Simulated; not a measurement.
# Cs2YCl6Sc, a composed functional: a self-consistent calculation at fixed positions

Program: an electronic-structure code (development build), plane waves with its own PAW datasets. The cell is a known structure type with other elements put in, then strained and with its atoms displaced. It was generated, and needn't be a real material.

## Input

Lengths are in Å, energies in eV and positions fractional. Keys for the starting density, mixing and convergence are left out.

```yaml
crystal:
  lattice:
    - [0.003182, 5.148744, 5.096997]
    - [5.187258, 0.014533, 5.085647]
    - [5.436964, 5.3871, -0.235174]
  atoms:
    - { symbol: Cs, position: [0.212814, 0.244594, 0.233828] }
    - { symbol: Cs, position: [0.748731, 0.803292, 0.692996] }
    - { symbol: "Y", position: [0.021029, 0.002654, 0.02671] }
    - { symbol: Cl, position: [0.758785, 0.209078, 0.279682] }
    - { symbol: Cl, position: [0.19729, 0.749982, 0.284816] }
    - { symbol: Cl, position: [0.264447, 0.715321, 0.752925] }
    - { symbol: Cl, position: [0.765666, 0.245387, 0.76832] }
    - { symbol: Cl, position: [0.234832, 0.279837, 0.75864] }
    - { symbol: Cl, position: [0.738522, 0.75022, 0.258904] }
    - { symbol: Sc, position: [0.472648, 0.523756, 0.497867] }
kpoints:
  mp_grid: { grid: [3, 3, 3], shift: [0.0, 0.5, 0.5] }
magnetization:
  spin_polarized: false
scf:
  occupations: { method: gaussian, width: 0.0347 }
  lower_state_search: "off"
hamiltonian:
  pseudopotentials: { kind: paw }
  xc: { exchange: r2scan, correlation: pbesol }
basis:
  ecutwfc: 500
```

## Result

- Free energy: -23943.1084 eV per cell, -2394.3108 eV per atom (its zero depends on the PAW datasets)
- Energy extrapolated to zero smearing: -23943.1060 eV per cell
- Valence electrons: 82
- k-points at the start of the run: 14
- Spin: not polarised

Electrons near each atom are the smooth valence density's integral over a sphere (radii in Å: Cs 1.40, Y 1.40, Cl 1.28, Sc 1.40). The spheres may overlap, only waves up to 11 Å⁻¹ are summed, and the values aren't ionic charges.

| Atom | Electrons |
|---|---|
| Cs 1 | 6.70 |
| Cs 2 | 6.71 |
| Y 3 | 9.07 |
| Cl 4 | 6.36 |
| Cl 5 | 6.42 |
| Cl 6 | 6.31 |
| Cl 7 | 6.27 |
| Cl 8 | 6.34 |
| Cl 9 | 6.30 |
| Sc 10 | 9.58 |

Long-wave Fourier components of the smooth valence density, as its integral over the cell times exp(-iG·r), in electrons:

| h k l | d, Å | Re | Im |
|---|---|---|---|
| 0 0 1 | 6.351 | -3.92 | -1.70 |
| 1 1 1 | 5.983 | -2.83 | -3.38 |
| 1 0 0 | 5.981 | 3.49 | -2.12 |
| 0 1 0 | 5.966 | 1.27 | 0.99 |
| 0 1 1 | 5.302 | 15.9 | -8.68 |
| 1 0 1 | 5.253 | 16.4 | -6.00 |
| 1 1 0 | 5.201 | 16.2 | 2.75 |
| 1 1 2 | 3.821 | 12.2 | 2.05 |
| 1 0 -1 | 3.800 | 12.6 | 1.50 |
| 0 1 -1 | 3.774 | 11.9 | -1.56 |
| 1 -1 0 | 3.648 | 12.7 | 7.28 |
| 1 2 1 | 3.631 | 12.5 | -4.02 |
| 2 1 1 | 3.622 | 12.0 | 0.32 |
| 0 1 2 | 3.286 | 0.16 | -0.86 |

This state isn't known to be the ground state.
